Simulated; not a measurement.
# Ag4Ni4Ge4, PBE with spin-orbit coupling: a self-consistent calculation at fixed positions

Program: an electronic-structure code (development build), plane waves with its own PAW datasets. The cell is a known structure type with other elements put in, then strained and with its atoms displaced. It was generated, and needn't be a real material.

## Input

Lengths are in Å, energies in eV and positions fractional. Keys for the starting density, mixing and convergence are left out.

```yaml
crystal:
  lattice:
    - [6.483772, 0.018996, -0.097603]
    - [0.011343, 3.906157, 0.001351]
    - [-0.111616, 0.002587, 7.526217]
  atoms:
    - { symbol: Ag, position: [0.007169, 0.245844, 0.681667] }
    - { symbol: Ag, position: [0.486538, 0.749644, 0.179524] }
    - { symbol: Ag, position: [0.517371, 0.263674, 0.822943] }
    - { symbol: Ag, position: [0.993843, 0.745106, 0.32617] }
    - { symbol: Ni, position: [0.165263, 0.238842, 0.061547] }
    - { symbol: Ni, position: [0.331249, 0.755507, 0.562984] }
    - { symbol: Ni, position: [0.665358, 0.244474, 0.436961] }
    - { symbol: Ni, position: [0.837892, 0.73713, 0.937734] }
    - { symbol: Ge, position: [0.28262, 0.248672, 0.389432] }
    - { symbol: Ge, position: [0.227418, 0.752724, 0.887241] }
    - { symbol: Ge, position: [0.775187, 0.252836, 0.128884] }
    - { symbol: Ge, position: [0.720431, 0.743189, 0.61488] }
kpoints:
  mp_grid: { grid: [3, 5, 3], shift: [0.0, 0.5, 0.5] }
magnetization:
  noncollinear: true
  spin_orbit: true
scf:
  occupations: { method: fermi_dirac, width: 0.0574 }
hamiltonian:
  pseudopotentials: { kind: paw_fr }
  xc: pbe
basis:
  ecutwfc: 420
```

## Result

- Free energy: -70912.0572 eV per cell, -5909.3381 eV per atom (its zero depends on the PAW datasets)
- Energy extrapolated to zero smearing: -70912.0175 eV per cell
- Valence electrons: 204
- k-points at the start of the run: 23
- Spin: spinor wavefunctions, with every site's spin moment under 0.01 μB

Electrons near each atom are the smooth valence density's integral over a sphere (radii in Å: Ag 1.40, Ni 1.38, Ge 1.40). The spheres may overlap, only waves up to 11 Å⁻¹ are summed, and the values aren't ionic charges.

| Atom | Electrons |
|---|---|
| Ag 1 | 18.03 |
| Ag 2 | 18.03 |
| Ag 3 | 18.01 |
| Ag 4 | 18.05 |
| Ni 5 | 17.60 |
| Ni 6 | 17.67 |
| Ni 7 | 17.69 |
| Ni 8 | 17.57 |
| Ge 9 | 13.10 |
| Ge 10 | 13.07 |
| Ge 11 | 13.06 |
| Ge 12 | 13.08 |

Long-wave Fourier components of the smooth valence density, as its integral over the cell times exp(-iG·r), in electrons:

| h k l | d, Å | Re | Im |
|---|---|---|---|
| 0 0 1 | 7.524 | -0.92 | -0.36 |
| 1 0 0 | 6.481 | -0.38 | -0.02 |
| 1 0 -1 | 4.985 | 8.42 | -1.06 |
| 1 0 1 | 4.840 | 7.85 | 0.10 |
| 0 1 0 | 3.906 | -0.86 | 0.02 |
| 0 0 2 | 3.762 | 11.0 | 1.07 |
| 0 1 1 | 3.468 | -1.51 | -1.18 |
| 0 1 -1 | 3.466 | -1.07 | 1.36 |
| 1 1 0 | 3.354 | 2.62 | -2.44 |
| 1 -1 0 | 3.337 | -1.43 | -3.34 |
| 1 0 -2 | 3.297 | -1.92 | -3.20 |
| 2 0 0 | 3.241 | -12.6 | -0.18 |
| 1 0 2 | 3.212 | 2.08 | -2.65 |
| 1 1 -1 | 3.080 | -14.0 | -2.85 |

This state isn't known to be the ground state.
